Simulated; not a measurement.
# H4S8Ga, a composed functional: a self-consistent calculation at fixed positions

Program: an electronic-structure code (development build), plane waves with its own PAW datasets. The cell is a known structure type with other elements put in, then strained and with its atoms displaced. It was generated, and needn't be a real material.

## Input

Lengths are in Å, energies in eV and positions fractional. Keys for the starting density, mixing and convergence are left out.

```yaml
crystal:
  lattice:
    - [3.332156, 1.813156, 5.21566]
    - [-2.978882, 1.83537, 4.98827]
    - [0.195875, -3.76692, 5.144421]
  atoms:
    - { symbol: H, position: [0.363651, 0.407069, 0.378159] }
    - { symbol: H, position: [0.428327, 0.784234, 0.376115] }
    - { symbol: H, position: [0.386015, 0.398825, 0.794567] }
    - { symbol: H, position: [0.812676, 0.38332, 0.39138] }
    - { symbol: S, position: [0.672357, 0.62525, 0.599137] }
    - { symbol: S, position: [0.655695, 0.050273, 0.617514] }
    - { symbol: S, position: [0.655653, 0.630592, 0.098772] }
    - { symbol: S, position: [0.083219, 0.63661, 0.653461] }
    - { symbol: S, position: [0.160602, 0.127493, 0.124179] }
    - { symbol: S, position: [0.121373, 0.591325, 0.162127] }
    - { symbol: S, position: [0.140246, 0.166672, 0.603186] }
    - { symbol: S, position: [0.573128, 0.122143, 0.158035] }
    - { symbol: Ga, position: [0.002765, 0.98882, 0.974629] }
kpoints:
  mp_grid: { grid: [4, 4, 4], shift: [0.5, 0.5, 0.5] }
magnetization:
  spin_polarized: false
scf:
  occupations: { method: fermi_dirac }
  lower_state_search: "off"
hamiltonian:
  pseudopotentials: { kind: paw }
  xc: { exchange: { rpbe: 0.25, rpw86: 0.75 }, correlation: vwn5 }
basis:
  ecutwfc: 420
```

## Result

- Free energy: -11336.6150 eV per cell, -872.0473 eV per atom (its zero depends on the PAW datasets)
- Energy extrapolated to zero smearing: -11336.4648 eV per cell
- Valence electrons: 65
- k-points at the start of the run: 32
- Spin: not polarised

Electrons near each atom are the smooth valence density's integral over a sphere (radii in Å: H 0.66, S 1.32, Ga 1.40). The spheres may overlap, only waves up to 11 Å⁻¹ are summed, and the values aren't ionic charges.

| Atom | Electrons |
|---|---|
| H 1 | 0.48 |
| H 2 | 0.50 |
| H 3 | 0.49 |
| H 4 | 0.50 |
| S 5 | 4.99 |
| S 6 | 4.97 |
| S 7 | 4.99 |
| S 8 | 4.97 |
| S 9 | 5.15 |
| S 10 | 5.36 |
| S 11 | 5.44 |
| S 12 | 5.19 |
| Ga 13 | 13.01 |

Long-wave Fourier components of the smooth valence density, as its integral over the cell times exp(-iG·r), in electrons:

| h k l | d, Å | Re | Im |
|---|---|---|---|
| 0 0 1 | 5.277 | 8.08 | -0.48 |
| 1 0 0 | 5.247 | 10.9 | -0.24 |
| 1 1 1 | 5.106 | 10.2 | 2.32 |
| 0 1 0 | 5.067 | 9.29 | 0.69 |
| 1 0 1 | 4.625 | 7.67 | 1.80 |
| 1 1 0 | 4.484 | 2.72 | 0.64 |
| 0 1 1 | 4.342 | 8.30 | 2.23 |
| 2 1 1 | 3.222 | 10.0 | 0.81 |
| 0 1 -1 | 3.216 | 10.1 | -1.17 |
| 1 0 -1 | 3.199 | 9.63 | -4.62 |
| 1 1 2 | 3.182 | 8.63 | 3.49 |
| 1 -1 0 | 3.149 | 10.2 | -1.26 |
| 1 2 1 | 3.045 | 9.57 | -0.19 |
| 1 0 2 | 2.784 | 8.25 | 3.01 |

This state isn't known to be the ground state.
